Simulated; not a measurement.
# Cl6Li2, PBE: a self-consistent calculation at fixed positions

Program: an electronic-structure code (development build), plane waves with its own PAW datasets. The cell is a known structure type with other elements put in, at an estimated volume. It was generated, and needn't be a real material.

## Input

Lengths are in Å, energies in eV and positions fractional. Keys for the starting density, mixing and convergence are left out.

```yaml
crystal:
  lattice:
    - [3.634251, 0.0, 0.0]
    - [1.817126, -5.626137, 0.0]
    - [0.0, 0.0, -8.101828]
  atoms:
    - { symbol: Cl, position: [0.5864, 0.8272, 0.75] }
    - { symbol: Cl, position: [0.4136, 0.1728, 0.25] }
    - { symbol: Cl, position: [0.1479, 0.7042, 0.4335] }
    - { symbol: Cl, position: [0.8521, 0.2958, 0.9335] }
    - { symbol: Cl, position: [0.8521, 0.2958, 0.5665] }
    - { symbol: Cl, position: [0.1479, 0.7042, 0.0665] }
    - { symbol: Li, position: [0.2432, 0.5136, 0.75] }
    - { symbol: Li, position: [0.7568, 0.4864, 0.25] }
kpoints:
  mp_grid: { grid: [5, 3, 3], shift: [0.0, 0.0, 0.5] }
magnetization:
  spin_polarized: false
scf:
  occupations: { method: fermi_dirac, width: 0.0241 }
  lower_state_search: "off"
hamiltonian:
  pseudopotentials: { kind: paw }
  xc: pbe
basis:
  ecutwfc: 420
```

## Result

- Free energy: -6889.4693 eV per cell, -861.1837 eV per atom (its zero depends on the PAW datasets)
- Energy extrapolated to zero smearing: -6889.4594 eV per cell
- Valence electrons: 48
- k-points at the start of the run: 16
- Spin: not polarised

Electrons near each atom are the smooth valence density's integral over a sphere (radii in Å: Cl 1.28, Li 1.40). The spheres may overlap, only waves up to 11 Å⁻¹ are summed, and the values aren't ionic charges.

| Atom | Electrons |
|---|---|
| Cl 1 | 6.00 |
| Cl 2 | 6.00 |
| Cl 3 | 5.98 |
| Cl 4 | 5.98 |
| Cl 5 | 5.98 |
| Cl 6 | 5.98 |
| Li 7 | 2.63 |
| Li 8 | 2.63 |

Long-wave Fourier components of the smooth valence density, as its integral over the cell times exp(-iG·r), in electrons:

| h k l | d, Å | Re | Im |
|---|---|---|---|
| 0 1 0 | 5.626 | -5.88 | 0.00 |
| 0 1 1 | 4.621 | -1.54 | 0.00 |
| 0 1 -1 | 4.621 | 1.54 | 0.00 |
| 0 0 2 | 4.051 | -0.97 | 0.00 |
| 1 0 0 | 3.458 | 2.90 | 0.00 |
| 1 1 0 | 3.458 | 2.90 | 0.00 |
| 0 1 2 | 3.287 | -2.81 | 0.00 |
| 0 1 -2 | 3.287 | -2.81 | 0.00 |
| 1 0 1 | 3.181 | -5.00 | 0.00 |
| 1 0 -1 | 3.181 | 5.00 | 0.00 |
| 1 1 1 | 3.181 | 5.00 | 0.00 |
| 1 1 -1 | 3.181 | -5.00 | 0.00 |
| 0 2 0 | 2.813 | -10.4 | 0.00 |
| 0 2 1 | 2.657 | -6.53 | 0.00 |

This state isn't known to be the ground state.
